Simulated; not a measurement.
# Ge8, BLYP: a self-consistent calculation at fixed positions

Program: an electronic-structure code (development build), plane waves with its own PAW datasets. The cell is strained, with displaced atoms. It was generated, and needn't be a real material.

## Input

Lengths are in Å, energies in eV and positions fractional. Keys for the starting density, mixing and convergence are left out.

```yaml
crystal:
  lattice:
    - [-2.749673, 0.044898, 2.859847]
    - [2.847275, -0.068779, 2.95745]
    - [-0.113677, 5.623103, -0.023881]
  atoms:
    - { symbol: Ge, position: [0.99729, 0.001781, 0.000274] }
    - { symbol: Ge, position: [0.498344, 0.490323, 0.500401] }
    - { symbol: Ge, position: [0.253197, 0.251572, 0.254677] }
    - { symbol: Ge, position: [0.742488, 0.756591, 0.737341] }
    - { symbol: Ge, position: [0.253193, 0.750915, 0.742716] }
    - { symbol: Ge, position: [0.743904, 0.249902, 0.253221] }
    - { symbol: Ge, position: [0.007581, 0.506546, 0.999625] }
    - { symbol: Ge, position: [0.505826, 0.003616, 0.498211] }
kpoints:
  mp_grid: { grid: [5, 5, 3], shift: [0.0, 0.0, 0.5] }
magnetization:
  spin_polarized: false
scf:
  occupations: { method: fermi_dirac }
  lower_state_search: "off"
hamiltonian:
  pseudopotentials: { kind: paw }
  xc: blyp
basis:
  ecutwfc: 420
```

## Result

- Free energy: -34382.0148 eV per cell, -4297.7518 eV per atom (its zero depends on the PAW datasets)
- Energy extrapolated to zero smearing: -34381.9838 eV per cell
- Valence electrons: 112
- k-points at the start of the run: 38
- Spin: not polarised

Electrons near each atom are the smooth valence density's integral over a sphere (radii in Å: Ge 1.40). The spheres may overlap, only waves up to 11 Å⁻¹ are summed, and the values aren't ionic charges.

| Atom | Electrons |
|---|---|
| Ge 1 | 15.77 |
| Ge 2 | 16.23 |
| Ge 3 | 16.02 |
| Ge 4 | 15.96 |
| Ge 5 | 16.12 |
| Ge 6 | 16.20 |
| Ge 7 | 15.47 |
| Ge 8 | 15.97 |

Long-wave Fourier components of the smooth valence density, as its integral over the cell times exp(-iG·r), in electrons:

| h k l | d, Å | Re | Im |
|---|---|---|---|
| 0 0 1 | 5.620 | -2.16 | -0.14 |
| 0 1 0 | 4.100 | 0.45 | -0.61 |
| 1 0 0 | 3.963 | -1.41 | -0.06 |
| 0 1 -1 | 3.369 | 41.5 | 0.00 |
| 1 0 1 | 3.276 | 41.0 | -0.83 |
| 0 1 1 | 3.259 | -40.9 | 0.78 |
| 1 0 -1 | 3.204 | 40.6 | -0.83 |
| 1 1 0 | 2.907 | 0.00 | 2.53 |
| 0 0 2 | 2.810 | 0.19 | -1.25 |
| 1 -1 0 | 2.796 | -0.04 | 0.50 |
| 1 1 -1 | 2.590 | -0.50 | -0.43 |
| 1 1 1 | 2.575 | 1.34 | -0.23 |
| 1 -1 1 | 2.544 | -1.72 | 0.61 |
| 1 -1 -1 | 2.464 | 0.97 | 0.54 |

This state isn't known to be the ground state.
